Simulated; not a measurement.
# TlSc3Si, PBE: a self-consistent calculation at fixed positions

Program: an electronic-structure code (development build), plane waves with its own PAW datasets. The cell is a known structure type with other elements put in, at an estimated volume. It was generated, and needn't be a real material.

## Input

Lengths are in Å, energies in eV and positions fractional. Keys for the starting density, mixing and convergence are left out.

```yaml
crystal:
  lattice:
    - [4.664791, 0.0, 0.0]
    - [0.0, 4.664791, 0.0]
    - [0.0, 0.0, 4.664791]
  atoms:
    - { symbol: Tl, position: [0.0, 0.0, 0.0] }
    - { symbol: Sc, position: [0.0, 0.5, 0.5] }
    - { symbol: Sc, position: [0.5, 0.0, 0.5] }
    - { symbol: Sc, position: [0.5, 0.5, 0.0] }
    - { symbol: Si, position: [0.5, 0.5, 0.5] }
kpoints:
  mp_grid: { grid: [4, 4, 4], shift: [0.5, 0.5, 0.5] }
magnetization:
  spin_polarized: false
scf:
  occupations: { method: cold, width: 0.2988 }
  lower_state_search: "off"
hamiltonian:
  pseudopotentials: { kind: paw }
  xc: pbe
basis:
  ecutwfc: 420
```

## Result

- Free energy: -18487.4239 eV per cell, -3697.4848 eV per atom (its zero depends on the PAW datasets)
- Energy extrapolated to zero smearing: -18487.4527 eV per cell
- Valence electrons: 50
- k-points at the start of the run: 4
- Spin: not polarised

Electrons near each atom are the smooth valence density's integral over a sphere (radii in Å: Tl 1.40, Sc 1.40, Si 1.40). The spheres may overlap, only waves up to 11 Å⁻¹ are summed, and the values aren't ionic charges.

| Atom | Electrons |
|---|---|
| Tl 1 | 11.39 |
| Sc 2 | 9.82 |
| Sc 3 | 9.82 |
| Sc 4 | 9.82 |
| Si 5 | 4.37 |

Long-wave Fourier components of the smooth valence density, as its integral over the cell times exp(-iG·r), in electrons:

| h k l | d, Å | Re | Im |
|---|---|---|---|
| 0 0 1 | 4.665 | -1.19 | 0.00 |
| 0 1 0 | 4.665 | -1.19 | 0.00 |
| 1 0 0 | 4.665 | -1.19 | 0.00 |
| 0 1 1 | 3.299 | 2.41 | 0.00 |
| 0 1 -1 | 3.299 | 2.41 | 0.00 |
| 1 0 1 | 3.299 | 2.41 | 0.00 |
| 1 0 -1 | 3.299 | 2.41 | 0.00 |
| 1 1 0 | 3.299 | 2.41 | 0.00 |
| 1 -1 0 | 3.299 | 2.41 | 0.00 |
| 1 1 1 | 2.693 | 22.4 | 0.00 |
| 1 1 -1 | 2.693 | 22.4 | 0.00 |
| 1 -1 1 | 2.693 | 22.4 | 0.00 |
| 1 -1 -1 | 2.693 | 22.4 | 0.00 |
| 0 0 2 | 2.332 | 20.0 | 0.00 |

This state isn't known to be the ground state.
